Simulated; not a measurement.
# Y7P7, r2SCAN: a self-consistent calculation at fixed positions

Program: an electronic-structure code (development build), plane waves with its own PAW datasets. The cell is a slab in vacuum. It was generated, and needn't be a real material.

## Input

Lengths are in Å, energies in eV and positions fractional. Keys for the starting density, mixing and convergence are left out.

```yaml
crystal:
  lattice:
    - [3.995879, 0.0, 0.0]
    - [2.058214, -3.454975, 0.0]
    - [0.0, 0.0, 38.29944544]
  atoms:
    - { symbol: "Y", position: [0.394127, 0.356599, 0.22193533] }
    - { symbol: "Y", position: [0.023885, 0.144465, 0.30667187] }
    - { symbol: "Y", position: [0.635777, 0.809027, 0.39387327] }
    - { symbol: "Y", position: [0.273281, 0.501591, 0.4769467] }
    - { symbol: "Y", position: [0.92349, 0.085516, 0.56290142] }
    - { symbol: "Y", position: [0.602917, 0.800016, 0.64605088] }
    - { symbol: "Y", position: [0.167916, 0.527773, 0.73243325] }
    - { symbol: P, position: [0.717734, 0.756132, 0.26985364] }
    - { symbol: P, position: [0.339373, 0.471346, 0.34852177] }
    - { symbol: P, position: [0.992849, 0.15808, 0.43343024] }
    - { symbol: P, position: [0.567154, 0.869077, 0.51672916] }
    - { symbol: P, position: [0.267563, 0.526445, 0.60739242] }
    - { symbol: P, position: [0.830389, 0.197012, 0.69095053] }
    - { symbol: P, position: [0.535, 0.867845, 0.77806467] }
kpoints:
  mp_grid: { grid: [5, 5, 1], shift: [0.0, 0.5, 0.0] }
magnetization:
  spin_polarized: false
scf:
  occupations: { method: fermi_dirac }
  lower_state_search: "off"
hamiltonian:
  pseudopotentials: { kind: paw }
  xc: r2scan
efield:
  axis: 3
  dipole_correction: true
basis:
  ecutwfc: 500
```

## Result

- Free energy: -32351.6128 eV per cell, -2310.8295 eV per atom (its zero depends on the PAW datasets)
- Energy extrapolated to zero smearing: -32351.5045 eV per cell
- Valence electrons: 112
- k-points at the start of the run: 13
- Spin: not polarised

Electrons near each atom are the smooth valence density's integral over a sphere (radii in Å: Y 1.40, P 1.39). The spheres may overlap, only waves up to 11 Å⁻¹ are summed, and the values aren't ionic charges.

| Atom | Electrons |
|---|---|
| Y 1 | 8.69 |
| Y 2 | 8.97 |
| Y 3 | 8.88 |
| Y 4 | 8.90 |
| Y 5 | 8.88 |
| Y 6 | 8.92 |
| Y 7 | 8.86 |
| P 8 | 4.71 |
| P 9 | 4.65 |
| P 10 | 4.74 |
| P 11 | 4.71 |
| P 12 | 4.78 |
| P 13 | 4.66 |
| P 14 | 4.10 |

Long-wave Fourier components of the smooth valence density, as the integral over the cell of the density times exp(-iG·r), in electrons:

| h k l | d, Å | Re | Im |
|---|---|---|---|
| 0 0 1 | 38.299 | -57.0 | -3.44 |
| 0 0 2 | 19.150 | -16.5 | -1.40 |
| 0 0 3 | 12.767 | 12.2 | 2.02 |
| 0 0 4 | 9.575 | 12.6 | 3.17 |
| 0 0 5 | 7.660 | -0.91 | -1.47 |
| 0 0 6 | 6.383 | -8.27 | -1.50 |
| 0 0 7 | 5.471 | -2.74 | -3.30 |
| 0 0 8 | 4.787 | 3.48 | 2.77 |
| 0 0 9 | 4.255 | 2.65 | 6.77 |
| 0 0 10 | 3.830 | 1.80 | -2.64 |
| 1 1 0 | 3.485 | -3.84 | 5.99 |
| 0 0 11 | 3.482 | -2.49 | -17.6 |
| 1 1 1 | 3.471 | -2.28 | -1.50 |
| 1 1 -1 | 3.471 | 0.59 | 1.34 |

This state isn't known to be the ground state.
